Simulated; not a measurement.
# GaAu, HSE06: a self-consistent calculation at fixed positions

Program: an electronic-structure code (development build), plane waves with its own PAW datasets. The cell is a known structure type with other elements put in, at an estimated volume. It was generated, and needn't be a real material.

## Input

Lengths are in Å, energies in eV and positions fractional. Keys for the starting density, mixing and convergence are left out.

```yaml
crystal:
  lattice:
    - [0.0, 2.784577, 2.784577]
    - [2.784577, 0.0, 2.784577]
    - [2.784577, 2.784577, 0.0]
  atoms:
    - { symbol: Ga, position: [0.0, 0.0, 0.0] }
    - { symbol: Au, position: [0.25, 0.25, 0.25] }
kpoints:
  mp_grid: { grid: [3, 3, 3], shift: [0, 0, 0] }
magnetization:
  spin_polarized: false
scf:
  occupations: { method: fermi_dirac }
hamiltonian:
  pseudopotentials: { kind: paw }
  xc: hse06
basis:
  ecutwfc: 420
```

## Result

The hybrid ran on the mesh above. Its free energy and density were then corrected to a 6×6×6 mesh, by adding the change that a PBE run showed between the two meshes.

- Free energy: -16935.2638 eV per cell, -8467.6319 eV per atom (its zero depends on the PAW datasets)
- Valence electrons: 32
- k-points at the start of the run: 4
- Spin: not polarised

Electrons near each atom are the smooth valence density's integral over a sphere (radii in Å: Ga 1.40, Au 1.40). The spheres may overlap, only waves up to 11 Å⁻¹ are summed, and the values aren't ionic charges.

| Atom | Electrons |
|---|---|
| Ga 1 | 12.32 |
| Au 2 | 18.07 |

Long-wave Fourier components of the smooth valence density, as its integral over the cell times exp(-iG·r), in electrons:

| h k l | d, Å | Re | Im |
|---|---|---|---|
| 0 0 1 | 3.215 | 9.35 | -12.4 |
| 0 1 0 | 3.215 | 9.35 | -12.4 |
| 1 0 0 | 3.215 | 9.35 | -12.4 |
| 1 1 1 | 3.215 | 9.35 | 12.4 |
| 0 1 1 | 2.785 | -2.22 | 0.00 |
| 1 0 1 | 2.785 | -2.22 | 0.00 |
| 1 1 0 | 2.785 | -2.22 | 0.00 |
| 0 1 -1 | 1.969 | 13.7 | 0.00 |
| 1 0 -1 | 1.969 | 13.7 | 0.00 |
| 1 1 2 | 1.969 | 13.7 | 0.00 |
| 1 2 1 | 1.969 | 13.7 | 0.00 |
| 1 -1 0 | 1.969 | 13.7 | 0.00 |
| 2 1 1 | 1.969 | 13.7 | 0.00 |
| 0 1 2 | 1.679 | 5.98 | 4.97 |

This state isn't known to be the ground state.
